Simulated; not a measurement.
# In4Au2Ca2, PBE: a self-consistent calculation at fixed positions

Program: an electronic-structure code (development build), plane waves with its own PAW datasets. The cell matches entry 1510060 of the Crystallography Open Database, at 1.023 times its volume per atom.

## Input

Lengths are in Å, energies in eV and positions fractional. Keys for the starting density, mixing and convergence are left out.

```yaml
crystal:
  lattice:
    - [2.29930856, 5.41535409, 0.0]
    - [2.29930856, -5.41535409, 0.0]
    - [0.0, 0.0, -7.65535978]
  atoms:
    - { symbol: In, position: [0.36418, 0.63582, 0.94871] }
    - { symbol: In, position: [0.63582, 0.36418, 0.44871] }
    - { symbol: In, position: [0.63582, 0.36418, 0.05129] }
    - { symbol: In, position: [0.36418, 0.63582, 0.55129] }
    - { symbol: Au, position: [0.78843, 0.21157, 0.75] }
    - { symbol: Au, position: [0.21157, 0.78843, 0.25] }
    - { symbol: Ca, position: [0.07451, 0.92549, 0.75] }
    - { symbol: Ca, position: [0.92549, 0.07451, 0.25] }
kpoints:
  mp_grid: { grid: [4, 4, 3], shift: [0.0, 0.0, 0.5] }
magnetization:
  spin_polarized: false
scf:
  occupations: { method: fermi_dirac }
  lower_state_search: "off"
hamiltonian:
  pseudopotentials: { kind: paw }
  xc: pbe
basis:
  ecutwfc: 420
```

## Result

- Free energy: -52328.0725 eV per cell, -6541.0091 eV per atom (its zero depends on the PAW datasets)
- Energy extrapolated to zero smearing: -52328.0281 eV per cell
- Valence electrons: 110
- k-points at the start of the run: 14
- Spin: not polarised

Electrons near each atom are the smooth valence density's integral over a sphere (radii in Å: In 1.40, Au 1.40, Ca 1.40). The spheres may overlap, only waves up to 11 Å⁻¹ are summed, and the values aren't ionic charges.

| Atom | Electrons |
|---|---|
| In 1 | 11.50 |
| In 2 | 11.50 |
| In 3 | 11.50 |
| In 4 | 11.50 |
| Au 5 | 17.90 |
| Au 6 | 17.90 |
| Ca 7 | 8.42 |
| Ca 8 | 8.42 |

Long-wave Fourier components of the smooth valence density, as its integral over the cell times exp(-iG·r), in electrons:

| h k l | d, Å | Re | Im |
|---|---|---|---|
| 1 -1 0 | 5.415 | -25.1 | 0.00 |
| 1 -1 1 | 4.421 | -14.7 | 0.00 |
| 1 -1 -1 | 4.421 | 14.7 | 0.00 |
| 1 0 0 | 4.233 | -5.64 | 0.00 |
| 0 1 0 | 4.233 | -5.64 | 0.00 |
| 0 0 2 | 3.828 | -12.3 | 0.00 |
| 1 0 1 | 3.704 | -12.3 | 0.00 |
| 1 0 -1 | 3.704 | 12.3 | 0.00 |
| 0 1 1 | 3.704 | 12.3 | 0.00 |
| 0 1 -1 | 3.704 | -12.3 | 0.00 |
| 1 -1 2 | 3.126 | 11.3 | 0.00 |
| 1 -1 -2 | 3.126 | 11.3 | 0.00 |
| 2 -1 0 | 2.840 | 11.0 | 0.00 |
| 1 -2 0 | 2.840 | 11.0 | 0.00 |

This state isn't known to be the ground state.
